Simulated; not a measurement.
# ZnAs3N, r2SCAN: a self-consistent calculation at fixed positions

Program: an electronic-structure code (development build), plane waves with its own PAW datasets. The cell is a known structure type with other elements put in, at an estimated volume. It was generated, and needn't be a real material.

## Input

Lengths are in Å, energies in eV and positions fractional. Keys for the starting density, mixing and convergence are left out.

```yaml
crystal:
  lattice:
    - [4.172638, 0.0, 0.0]
    - [0.0, 4.172638, 0.0]
    - [0.0, 0.0, 4.172638]
  atoms:
    - { symbol: Zn, position: [0.0, 0.0, 0.0] }
    - { symbol: As, position: [0.0, 0.5, 0.5] }
    - { symbol: As, position: [0.5, 0.0, 0.5] }
    - { symbol: As, position: [0.5, 0.5, 0.0] }
    - { symbol: "N", position: [0.5, 0.5, 0.5] }
kpoints:
  mp_grid: { grid: [4, 4, 4], shift: [0.0, 0.0, 0.0] }
magnetization:
  spin_polarized: false
scf:
  occupations: { method: gaussian, width: 0.0215 }
  lower_state_search: "off"
hamiltonian:
  pseudopotentials: { kind: paw }
  xc: r2scan
basis:
  ecutwfc: 500
```

## Result

- Free energy: -18299.3801 eV per cell, -3659.8760 eV per atom (its zero depends on the PAW datasets)
- Energy extrapolated to zero smearing: -18299.3790 eV per cell
- Valence electrons: 62
- k-points at the start of the run: 10
- Spin: not polarised

Electrons near each atom are the smooth valence density's integral over a sphere (radii in Å: Zn 1.40, As 1.40, N 1.02). The spheres may overlap, only waves up to 11 Å⁻¹ are summed, and the values aren't ionic charges.

| Atom | Electrons |
|---|---|
| Zn 1 | 11.05 |
| As 2 | 14.15 |
| As 3 | 14.15 |
| As 4 | 14.15 |
| N 5 | 5.12 |

Long-wave Fourier components of the smooth valence density, as its integral over the cell times exp(-iG·r), in electrons:

| h k l | d, Å | Re | Im |
|---|---|---|---|
| 0 0 1 | 4.173 | -6.16 | 0.00 |
| 0 1 0 | 4.173 | -6.16 | 0.00 |
| 1 0 0 | 4.173 | -6.16 | 0.00 |
| 0 1 1 | 2.950 | 1.72 | 0.00 |
| 0 1 -1 | 2.950 | 1.72 | 0.00 |
| 1 0 1 | 2.950 | 1.72 | 0.00 |
| 1 0 -1 | 2.950 | 1.72 | 0.00 |
| 1 1 0 | 2.950 | 1.72 | 0.00 |
| 1 -1 0 | 2.950 | 1.72 | 0.00 |
| 1 1 1 | 2.409 | 30.0 | 0.00 |
| 1 1 -1 | 2.409 | 30.0 | 0.00 |
| 1 -1 1 | 2.409 | 30.0 | 0.00 |
| 1 -1 -1 | 2.409 | 30.0 | 0.00 |
| 0 0 2 | 2.086 | 31.3 | 0.00 |

This state isn't known to be the ground state.
